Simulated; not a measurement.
# Ga2Na2As4K4, a composed functional: a self-consistent calculation at fixed positions

Program: an electronic-structure code (development build), plane waves with its own PAW datasets. The cell matches entry 8104487 of the Crystallography Open Database, at 1.019 times its volume per atom.

## Input

Lengths are in Å, energies in eV and positions fractional. Keys for the starting density, mixing and convergence are left out.

```yaml
crystal:
  lattice:
    - [0.0, 0.0, 6.614787]
    - [6.775286, 0.0, 0.0]
    - [3.387643, 7.450843, -3.307394]
  atoms:
    - { symbol: Ga, position: [0.75, 0.5, 0.0] }
    - { symbol: Ga, position: [0.25, 0.5, 0.0] }
    - { symbol: Na, position: [0.25, 0.0, 0.0] }
    - { symbol: Na, position: [0.75, 0.0, 0.0] }
    - { symbol: As, position: [0.59463, 0.60684, 0.18926] }
    - { symbol: As, position: [0.40537, 0.39316, 0.81074] }
    - { symbol: As, position: [0.90537, 0.7961, 0.81074] }
    - { symbol: As, position: [0.09463, 0.2039, 0.18926] }
    - { symbol: K, position: [0.82584, 0.41583, 0.65168] }
    - { symbol: K, position: [0.17416, 0.58417, 0.34832] }
    - { symbol: K, position: [0.67416, 0.06751, 0.34832] }
    - { symbol: K, position: [0.32584, 0.93249, 0.65168] }
kpoints:
  mp_grid: { grid: [3, 3, 3], shift: [0.0, 0.0, 0.0] }
magnetization:
  spin_polarized: false
scf:
  occupations: { method: methfessel_paxton, width: 0.0156 }
  lower_state_search: "off"
hamiltonian:
  pseudopotentials: { kind: paw }
  xc: { exchange: r2scan, correlation: pbe }
basis:
  ecutwfc: 500
```

## Result

- Free energy: -36191.2161 eV per cell, -3015.9347 eV per atom (its zero depends on the PAW datasets)
- Energy extrapolated to zero smearing: -36191.2161 eV per cell
- Valence electrons: 140
- k-points at the start of the run: 8
- Spin: not polarised

Electrons near each atom are the smooth valence density's integral over a sphere (radii in Å: Ga 1.40, Na 1.40, As 1.40, K 1.40). The spheres may overlap, only waves up to 11 Å⁻¹ are summed, and the values aren't ionic charges.

| Atom | Electrons |
|---|---|
| Ga 1 | 11.97 |
| Ga 2 | 11.97 |
| Na 3 | 8.31 |
| Na 4 | 8.31 |
| As 5 | 14.14 |
| As 6 | 14.14 |
| As 7 | 14.14 |
| As 8 | 14.14 |
| K 9 | 7.83 |
| K 10 | 7.83 |
| K 11 | 7.83 |
| K 12 | 7.83 |

Long-wave Fourier components of the smooth valence density, as its integral over the cell times exp(-iG·r), in electrons:

| h k l | d, Å | Re | Im |
|---|---|---|---|
| 0 0 1 | 7.451 | 43.6 | 0.00 |
| 0 1 0 | 6.168 | -20.0 | 0.00 |
| 0 1 1 | 6.168 | -20.0 | 0.00 |
| 0 1 2 | 4.006 | -3.81 | 0.00 |
| 0 1 -1 | 4.006 | -3.81 | 0.00 |
| 1 1 -1 | 3.995 | 22.2 | 0.00 |
| 1 -1 -2 | 3.995 | -22.2 | 0.00 |
| 1 1 1 | 3.995 | -22.2 | 0.00 |
| 1 -1 0 | 3.995 | 22.2 | 0.00 |
| 0 0 2 | 3.725 | -6.82 | 0.00 |
| 0 2 1 | 3.388 | -24.8 | 0.00 |
| 2 0 -1 | 3.307 | 32.5 | 0.00 |
| 0 2 0 | 3.084 | 31.1 | 0.00 |
| 0 2 2 | 3.084 | 31.1 | 0.00 |

This state isn't known to be the ground state.
